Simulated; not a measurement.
# Ba2CuO6W, r2SCAN +U: a self-consistent calculation at fixed positions

Program: an electronic-structure code (development build), plane waves with its own PAW datasets. The cell is a known structure type with other elements put in, at an estimated volume. It was generated, and needn't be a real material.

## Input

Lengths are in Å, energies in eV and positions fractional. Keys for the starting density, mixing and convergence are left out.

```yaml
crystal:
  lattice:
    - [0.0, 4.13186661, 4.13186661]
    - [4.13186661, 0.0, 4.13186661]
    - [4.13186661, 4.13186661, 0.0]
  atoms:
    - { symbol: Ba, position: [0.25, 0.25, 0.25] }
    - { symbol: Ba, position: [0.75, 0.75, 0.75] }
    - { symbol: Cu, position: [0.0, 0.0, 0.0] }
    - { symbol: O, position: [0.738, 0.262, 0.262] }
    - { symbol: O, position: [0.262, 0.738, 0.262] }
    - { symbol: O, position: [0.262, 0.738, 0.738] }
    - { symbol: O, position: [0.738, 0.262, 0.738] }
    - { symbol: O, position: [0.262, 0.262, 0.738] }
    - { symbol: O, position: [0.738, 0.738, 0.262] }
    - { symbol: W, position: [0.5, 0.5, 0.5] }
kpoints:
  mp_grid: { grid: [4, 4, 4], shift: [0.0, 0.0, 0.0] }
magnetization:
  spin_polarized: false
scf:
  occupations: { method: fermi_dirac }
  lower_state_search: "off"
hamiltonian:
  pseudopotentials: { kind: paw }
  xc: r2scan
  hubbard:
    projectors: all-electron-ortho-atomic
    sites: [{ species: Cu, l: d, u: 6.56, j: 0.62 }]
basis:
  ecutwfc: 500
```

## Result

- Free energy: -32376.3846 eV per cell, -3237.6385 eV per atom (its zero depends on the PAW datasets)
- Energy extrapolated to zero smearing: -32376.3245 eV per cell
- Valence electrons: 89
- k-points at the start of the run: 8
- Spin: not polarised

Electrons near each atom are the smooth valence density's integral over a sphere (radii in Å: Ba 1.40, Cu 1.40, O 0.95, W 1.40). The spheres may overlap, only waves up to 11 Å⁻¹ are summed, and the values aren't ionic charges.

| Atom | Electrons |
|---|---|
| Ba 1 | 7.35 |
| Ba 2 | 7.35 |
| Cu 3 | 18.42 |
| O 4 | 5.70 |
| O 5 | 5.70 |
| O 6 | 5.70 |
| O 7 | 5.70 |
| O 8 | 5.70 |
| O 9 | 5.70 |
| W 10 | 13.08 |

Eigenvalues of the Hubbard occupation matrices (for one spin):

- Cu 3 3d: 0.90 0.90 1.00 1.00 1.00

Long-wave Fourier components of the smooth valence density, as its integral over the cell times exp(-iG·r), in electrons:

| h k l | d, Å | Re | Im |
|---|---|---|---|
| 0 0 1 | 4.771 | 4.12 | 0.00 |
| 0 1 0 | 4.771 | 4.12 | 0.00 |
| 1 0 0 | 4.771 | 4.12 | 0.00 |
| 1 1 1 | 4.771 | 4.12 | 0.00 |
| 0 1 1 | 4.132 | 25.4 | 0.00 |
| 1 0 1 | 4.132 | 25.4 | 0.00 |
| 1 1 0 | 4.132 | 25.4 | 0.00 |
| 0 1 -1 | 2.922 | 19.0 | 0.00 |
| 1 0 -1 | 2.922 | 19.0 | 0.00 |
| 1 1 2 | 2.922 | 19.0 | 0.00 |
| 1 2 1 | 2.922 | 19.0 | 0.00 |
| 1 -1 0 | 2.922 | 19.0 | 0.00 |
| 2 1 1 | 2.922 | 19.0 | 0.00 |
| 0 1 2 | 2.492 | 8.25 | 0.00 |

This state isn't known to be the ground state.
